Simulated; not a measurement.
# Sc10H20, r2SCAN: a self-consistent calculation at fixed positions

Program: an electronic-structure code (development build), plane waves with its own PAW datasets. The cell is a slab in vacuum. It was generated, and needn't be a real material.

## Input

Lengths are in Å, energies in eV and positions fractional. Keys for the starting density, mixing and convergence are left out.

```yaml
crystal:
  lattice:
    - [3.349777, 0.0, 0.0]
    - [1.661731, 2.914767, 0.0]
    - [0.0, 0.0, 40.227524]
  atoms:
    - { symbol: Sc, position: [0.295927, 0.286341, 0.059768] }
    - { symbol: Sc, position: [0.650713, 0.597138, 0.12812] }
    - { symbol: Sc, position: [0.978982, 0.927028, 0.195367] }
    - { symbol: Sc, position: [0.311906, 0.248352, 0.263652] }
    - { symbol: Sc, position: [0.648746, 0.578999, 0.331552] }
    - { symbol: Sc, position: [0.9942, 0.8852, 0.39909] }
    - { symbol: Sc, position: [0.32247, 0.23015, 0.468204] }
    - { symbol: Sc, position: [0.643947, 0.549054, 0.535888] }
    - { symbol: Sc, position: [0.985047, 0.888221, 0.604071] }
    - { symbol: Sc, position: [0.323545, 0.195619, 0.672531] }
    - { symbol: H, position: [0.295735, 0.2956, 0.008539] }
    - { symbol: H, position: [0.629917, 0.621552, 0.0755] }
    - { symbol: H, position: [0.962787, 0.940057, 0.145293] }
    - { symbol: H, position: [0.300326, 0.257399, 0.212732] }
    - { symbol: H, position: [0.640331, 0.583704, 0.281143] }
    - { symbol: H, position: [0.98291, 0.89959, 0.349706] }
    - { symbol: H, position: [0.305523, 0.236757, 0.417199] }
    - { symbol: H, position: [0.654892, 0.551395, 0.485004] }
    - { symbol: H, position: [0.987596, 0.89222, 0.552735] }
    - { symbol: H, position: [0.331313, 0.214742, 0.621226] }
    - { symbol: H, position: [0.955742, 0.946028, 0.042738] }
    - { symbol: H, position: [0.304138, 0.271028, 0.110176] }
    - { symbol: H, position: [0.625404, 0.597062, 0.178959] }
    - { symbol: H, position: [0.957621, 0.933556, 0.246512] }
    - { symbol: H, position: [0.295417, 0.254718, 0.315192] }
    - { symbol: H, position: [0.65335, 0.557906, 0.383471] }
    - { symbol: H, position: [0.99822, 0.879878, 0.450534] }
    - { symbol: H, position: [0.314704, 0.219353, 0.518841] }
    - { symbol: H, position: [0.645321, 0.542647, 0.587212] }
    - { symbol: H, position: [0.991057, 0.852583, 0.654963] }
kpoints:
  mp_grid: { grid: [6, 6, 1], shift: [0.5, 0.0, 0.0] }
magnetization:
  spin_polarized: false
scf:
  occupations: { method: fermi_dirac, width: 0.0142 }
  lower_state_search: "off"
hamiltonian:
  pseudopotentials: { kind: paw }
  xc: r2scan
basis:
  ecutwfc: 500
```

## Result

- Free energy: -21743.1594 eV per cell, -724.7720 eV per atom (its zero depends on the PAW datasets)
- Energy extrapolated to zero smearing: -21743.1564 eV per cell
- Valence electrons: 130
- k-points at the start of the run: 18
- Spin: not polarised

Electrons near each atom are the smooth valence density's integral over a sphere (radii in Å: Sc 1.40, H 0.66). The spheres may overlap, only waves up to 11 Å⁻¹ are summed, and the values aren't ionic charges.

| Atom | Electrons |
|---|---|
| Sc 1 | 9.61 |
| Sc 2 | 9.64 |
| Sc 3 | 9.66 |
| Sc 4 | 9.64 |
| Sc 5 | 9.65 |
| Sc 6 | 9.66 |
| Sc 7 | 9.65 |
| Sc 8 | 9.65 |
| Sc 9 | 9.64 |
| Sc 10 | 9.45 |
| H 11 | 0.55 |
| H 12 | 0.73 |
| H 13 | 0.73 |
| H 14 | 0.73 |
| H 15 | 0.73 |
| H 16 | 0.73 |
| H 17 | 0.72 |
| H 18 | 0.73 |
| H 19 | 0.73 |
| H 20 | 0.72 |
| H 21 | 0.68 |
| H 22 | 0.73 |
| H 23 | 0.73 |
| H 24 | 0.73 |
| H 25 | 0.73 |
| H 26 | 0.73 |
| H 27 | 0.72 |
| H 28 | 0.73 |
| H 29 | 0.73 |
| H 30 | 0.72 |

Long-wave Fourier components of the smooth valence density, as its integral over the cell times exp(-iG·r), in electrons:

| h k l | d, Å | Re | Im |
|---|---|---|---|
| 0 0 1 | 40.227 | -32.8 | -39.4 |
| 0 0 2 | 20.114 | 4.77 | -27.1 |
| 0 0 3 | 13.409 | 2.28 | -1.20 |
| 0 0 4 | 10.057 | -11.0 | -3.93 |
| 0 0 5 | 8.046 | -4.17 | -10.5 |
| 0 0 6 | 6.705 | 1.83 | -2.60 |
| 0 0 7 | 5.747 | -6.24 | 1.41 |
| 0 0 8 | 5.028 | -6.74 | -4.97 |
| 0 0 9 | 4.470 | -1.16 | -3.39 |
| 0 0 10 | 4.023 | -3.02 | 4.57 |
| 0 0 11 | 3.657 | -9.60 | 0.93 |
| 0 0 12 | 3.352 | -4.33 | -3.49 |
| 0 0 13 | 3.094 | 1.12 | 8.15 |
| 0 1 0 | 2.915 | 0.32 | -5.11 |

This state isn't known to be the ground state.
